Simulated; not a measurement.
# Ir2Ti2, a composed functional: a self-consistent calculation at fixed positions

Program: an electronic-structure code (development build), plane waves with its own PAW datasets. The cell is a known structure type with other elements put in, then strained and with its atoms displaced. It was generated, and needn't be a real material.

## Input

Lengths are in Å, energies in eV and positions fractional. Keys for the starting density, mixing and convergence are left out.

```yaml
crystal:
  lattice:
    - [4.446456, -0.042308, -0.012715]
    - [-0.026229, 2.740944, 0.038824]
    - [-0.01374, 0.067675, 4.715314]
  atoms:
    - { symbol: Ir, position: [0.256933, 0.50175, 0.666724] }
    - { symbol: Ir, position: [0.757336, 0.510872, 0.319734] }
    - { symbol: Ti, position: [0.264343, 0.002141, 0.175125] }
    - { symbol: Ti, position: [0.750809, 0.004569, 0.823449] }
kpoints:
  mp_grid: { grid: [4, 7, 4], shift: [0.0, 0.5, 0.0] }
magnetization:
  spin_polarized: false
scf:
  occupations: { method: fermi_dirac, width: 0.0987 }
  lower_state_search: "off"
hamiltonian:
  pseudopotentials: { kind: paw }
  xc: { exchange: { slater: 0.15, pbe: 0.85 }, correlation: pbe }
basis:
  ecutwfc: 420
```

## Result

- Free energy: -28742.6026 eV per cell, -7185.6507 eV per atom (its zero depends on the PAW datasets)
- Energy extrapolated to zero smearing: -28742.5271 eV per cell
- Valence electrons: 58
- k-points at the start of the run: 58
- Spin: not polarised

Electrons near each atom are the smooth valence density's integral over a sphere (radii in Å: Ir 1.40, Ti 1.40). The spheres may overlap, only waves up to 11 Å⁻¹ are summed, and the values aren't ionic charges.

| Atom | Electrons |
|---|---|
| Ir 1 | 16.23 |
| Ir 2 | 16.24 |
| Ti 3 | 11.31 |
| Ti 4 | 11.29 |

Long-wave Fourier components of the smooth valence density, as the integral over the cell of the density times exp(-iG·r), in electrons:

| h k l | d, Å | Re | Im |
|---|---|---|---|
| 0 0 1 | 4.714 | -3.90 | -0.49 |
| 1 0 0 | 4.446 | -0.77 | 0.04 |
| 1 0 -1 | 3.243 | -5.39 | 0.96 |
| 1 0 1 | 3.226 | 4.81 | 0.58 |
| 0 1 0 | 2.740 | -4.59 | 0.44 |
| 0 1 1 | 2.398 | 12.7 | -0.07 |
| 0 0 2 | 2.357 | -15.5 | -0.79 |
| 1 -1 0 | 2.352 | -0.16 | 0.01 |
| 0 1 -1 | 2.340 | 11.4 | -0.65 |
| 1 1 0 | 2.313 | -0.83 | 0.06 |
| 2 0 0 | 2.223 | -24.3 | 2.24 |
| 1 -1 -1 | 2.128 | 20.0 | -0.81 |
| 1 1 1 | 2.094 | -19.9 | 1.04 |
| 1 0 -2 | 2.087 | 18.2 | -1.76 |

This state isn't known to be the ground state.
